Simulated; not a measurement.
# Cr2Mn2F10, a composed functional: a self-consistent calculation at fixed positions

Program: an electronic-structure code (development build), plane waves with its own PAW datasets. The cell matches entry 1000160 of the Crystallography Open Database, at 1.000 times its volume per atom.

## Input

Lengths are in Å, energies in eV and positions fractional. Keys for the starting density, mixing and convergence are left out.

```yaml
crystal:
  lattice:
    - [4.42765803, 3.14525708, 0.0]
    - [4.42765803, -3.14525708, 0.0]
    - [3.17270496, 0.0, -6.66368533]
  atoms:
    - { symbol: Cr, position: [0.0, 0.0, 0.0] }
    - { symbol: Cr, position: [0.0, 0.0, 0.5] }
    - { symbol: Mn, position: [0.4993, 0.5007, 0.75] }
    - { symbol: Mn, position: [0.5007, 0.4993, 0.25] }
    - { symbol: F, position: [0.8943, 0.1057, 0.75] }
    - { symbol: F, position: [0.1057, 0.8943, 0.25] }
    - { symbol: F, position: [0.7407, 0.3203, 0.0293] }
    - { symbol: F, position: [0.6797, 0.2593, 0.4707] }
    - { symbol: F, position: [0.2593, 0.6797, 0.9707] }
    - { symbol: F, position: [0.3203, 0.7407, 0.5293] }
    - { symbol: F, position: [0.2853, 0.2079, 0.897] }
    - { symbol: F, position: [0.7921, 0.7147, 0.603] }
    - { symbol: F, position: [0.7147, 0.7921, 0.103] }
    - { symbol: F, position: [0.2079, 0.2853, 0.397] }
kpoints:
  mp_grid: { grid: [4, 4, 3], shift: [0.0, 0.0, 0.5] }
magnetization:
  spin_polarized: false
scf:
  occupations: { method: fermi_dirac }
  lower_state_search: "off"
hamiltonian:
  pseudopotentials: { kind: paw }
  xc: { exchange: r2scan, correlation: pbe }
basis:
  ecutwfc: 500
```

## Result

- Free energy: -22667.6825 eV per cell, -1619.1202 eV per atom (its zero depends on the PAW datasets)
- Energy extrapolated to zero smearing: -22667.2729 eV per cell
- Valence electrons: 128
- k-points at the start of the run: 17
- Spin: not polarised

Electrons near each atom are the smooth valence density's integral over a sphere (radii in Å: Cr 1.40, Mn 1.40, F 0.96). The spheres may overlap, only waves up to 11 Å⁻¹ are summed, and the values aren't ionic charges.

| Atom | Electrons |
|---|---|
| Cr 1 | 14.01 |
| Cr 2 | 14.01 |
| Mn 3 | 14.14 |
| Mn 4 | 14.14 |
| F 5 | 6.78 |
| F 6 | 6.78 |
| F 7 | 6.77 |
| F 8 | 6.77 |
| F 9 | 6.77 |
| F 10 | 6.77 |
| F 11 | 6.73 |
| F 12 | 6.73 |
| F 13 | 6.73 |
| F 14 | 6.73 |

Long-wave Fourier components of the smooth valence density, as its integral over the cell times exp(-iG·r), in electrons:

| h k l | d, Å | Re | Im |
|---|---|---|---|
| 0 1 0 | 4.944 | 2.27 | 0.00 |
| 1 0 0 | 4.944 | 2.27 | 0.00 |
| 0 1 1 | 4.598 | 3.48 | 0.00 |
| 1 0 1 | 4.598 | -3.48 | 0.00 |
| 1 1 0 | 3.998 | 54.9 | 0.00 |
| 0 1 -1 | 3.545 | -2.66 | 0.00 |
| 1 0 -1 | 3.545 | 2.66 | 0.00 |
| 1 1 2 | 3.369 | -2.31 | 0.00 |
| 0 0 2 | 3.332 | 14.0 | 0.00 |
| 0 1 2 | 3.183 | 47.8 | 0.00 |
| 1 0 2 | 3.183 | 47.8 | 0.00 |
| 1 -1 0 | 3.145 | 42.9 | 0.00 |
| 1 -1 1 | 2.844 | -6.53 | 0.00 |
| 1 -1 -1 | 2.844 | 6.53 | 0.00 |

This state isn't known to be the ground state.
